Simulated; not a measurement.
# ZnAgF3, PBE: a self-consistent calculation at fixed positions

Program: an electronic-structure code (development build), plane waves with its own PAW datasets. The cell is strained, with displaced atoms. It was generated, and needn't be a real material.

## Input

Lengths are in Å, energies in eV and positions fractional. Keys for the starting density, mixing and convergence are left out.

```yaml
crystal:
  lattice:
    - [3.96067, 0.038617, -0.020505]
    - [0.038617, 3.873598, 0.016512]
    - [-0.020505, 0.016512, 3.979114]
  atoms:
    - { symbol: Zn, position: [0.494665, 0.507785, 0.515175] }
    - { symbol: Ag, position: [0.027959, 0.011703, 0.99017] }
    - { symbol: F, position: [0.52215, 0.454321, 0.951549] }
    - { symbol: F, position: [0.967043, 0.556871, 0.547027] }
    - { symbol: F, position: [0.49577, 0.032145, 0.475592] }
kpoints:
  mp_grid: { grid: [5, 5, 5], shift: [0.0, 0.0, 0.5] }
magnetization:
  spin_polarized: false
scf:
  occupations: { method: fermi_dirac }
  lower_state_search: "off"
hamiltonian:
  pseudopotentials: { kind: paw }
  xc: pbe
basis:
  ecutwfc: 420
```

## Result

- Free energy: -13334.0224 eV per cell, -2666.8045 eV per atom (its zero depends on the PAW datasets)
- Energy extrapolated to zero smearing: -13334.0224 eV per cell
- Valence electrons: 52
- k-points at the start of the run: 63
- Spin: not polarised

Electrons near each atom are the smooth valence density's integral over a sphere (radii in Å: Zn 1.40, Ag 1.40, F 0.96). The spheres may overlap, only waves up to 11 Å⁻¹ are summed, and the values aren't ionic charges.

| Atom | Electrons |
|---|---|
| Zn 1 | 12.44 |
| Ag 2 | 17.71 |
| F 3 | 6.77 |
| F 4 | 6.73 |
| F 5 | 6.74 |

Long-wave Fourier components of the smooth valence density, as its integral over the cell times exp(-iG·r), in electrons:

| h k l | d, Å | Re | Im |
|---|---|---|---|
| 0 0 1 | 3.979 | -0.71 | 4.51 |
| 1 0 0 | 3.960 | -1.08 | -0.96 |
| 0 1 0 | 3.873 | -0.33 | -1.44 |
| 1 0 -1 | 2.821 | 15.7 | -2.76 |
| 1 1 0 | 2.797 | 14.6 | -0.60 |
| 1 0 1 | 2.792 | 14.8 | -1.33 |
| 0 1 1 | 2.787 | 14.6 | -7.19 |
| 0 1 -1 | 2.764 | 14.9 | 0.36 |
| 1 -1 0 | 2.742 | 15.0 | -6.69 |
| 1 1 -1 | 2.289 | 15.7 | -5.17 |
| 1 1 1 | 2.287 | 15.5 | -1.15 |
| 1 -1 -1 | 2.272 | 13.6 | -2.15 |
| 1 -1 1 | 2.244 | 15.6 | 2.01 |
| 0 0 2 | 1.989 | 25.1 | 1.08 |

This state isn't known to be the ground state.
